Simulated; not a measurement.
# Cs3Ga9, r2SCAN: a self-consistent calculation at fixed positions

Program: an electronic-structure code (development build), plane waves with its own PAW datasets. The cell is disordered. It was generated, and needn't be a real material.

## Input

Lengths are in Å, energies in eV and positions fractional. Keys for the starting density, mixing and convergence are left out.

```yaml
crystal:
  lattice:
    - [6.165773, -0.192361, 0.755699]
    - [-0.177642, 7.889248, -0.219272]
    - [0.006141, -0.188106, 7.128274]
  atoms:
    - { symbol: Cs, position: [0.424616, 0.282346, 0.39891] }
    - { symbol: Ga, position: [0.115976, 0.076037, 0.099738] }
    - { symbol: Ga, position: [0.063685, 0.149857, 0.758408] }
    - { symbol: Ga, position: [0.207585, 0.549301, 0.731616] }
    - { symbol: Ga, position: [0.852963, 0.408096, 0.623099] }
    - { symbol: Ga, position: [0.869096, 0.681762, 0.906694] }
    - { symbol: Ga, position: [0.509897, 0.601299, 0.110137] }
    - { symbol: Ga, position: [0.533059, 0.312124, 0.929899] }
    - { symbol: Ga, position: [0.906502, 0.119585, 0.436468] }
    - { symbol: Ga, position: [0.585033, 0.903196, 0.242439] }
    - { symbol: Cs, position: [0.497514, 0.913492, 0.76173] }
    - { symbol: Cs, position: [0.035487, 0.717761, 0.334936] }
kpoints:
  mp_grid: { grid: [3, 3, 3], shift: [0.5, 0.5, 0.5] }
magnetization:
  spin_polarized: false
scf:
  occupations: { method: fermi_dirac }
  lower_state_search: "off"
hamiltonian:
  pseudopotentials: { kind: paw }
  xc: r2scan
basis:
  ecutwfc: 500
```

## Result

- Free energy: -51166.5359 eV per cell, -4263.8780 eV per atom (its zero depends on the PAW datasets)
- Energy extrapolated to zero smearing: -51166.4386 eV per cell
- Valence electrons: 144
- k-points at the start of the run: 14
- Spin: not polarised

Electrons near each atom are the smooth valence density's integral over a sphere (radii in Å: Cs 1.40, Ga 1.40). The spheres may overlap, only waves up to 11 Å⁻¹ are summed, and the values aren't ionic charges.

| Atom | Electrons |
|---|---|
| Cs 1 | 6.74 |
| Ga 2 | 11.83 |
| Ga 3 | 11.88 |
| Ga 4 | 11.88 |
| Ga 5 | 11.96 |
| Ga 6 | 11.88 |
| Ga 7 | 12.01 |
| Ga 8 | 11.75 |
| Ga 9 | 12.00 |
| Ga 10 | 11.78 |
| Cs 11 | 6.73 |
| Cs 12 | 6.72 |

Long-wave Fourier components of the smooth valence density, as its integral over the cell times exp(-iG·r), in electrons:

| h k l | d, Å | Re | Im |
|---|---|---|---|
| 0 1 0 | 7.873 | -1.09 | -8.89 |
| 0 0 1 | 7.068 | 11.2 | 9.45 |
| 1 0 0 | 6.160 | 8.03 | 5.23 |
| 0 1 -1 | 5.389 | -15.5 | 34.1 |
| 0 1 1 | 5.139 | 8.42 | -7.84 |
| 1 -1 0 | 4.974 | 13.6 | 7.53 |
| 1 0 1 | 4.949 | -13.3 | 13.5 |
| 1 1 0 | 4.737 | 4.25 | -10.2 |
| 1 0 -1 | 4.389 | -22.5 | -22.7 |
| 1 -1 1 | 4.336 | 29.6 | -30.4 |
| 1 1 1 | 4.057 | -3.16 | -6.43 |
| 0 2 0 | 3.936 | 2.39 | -21.8 |
| 1 -1 -1 | 3.844 | 17.9 | -4.38 |
| 1 1 -1 | 3.823 | -1.48 | 3.36 |

This state isn't known to be the ground state.
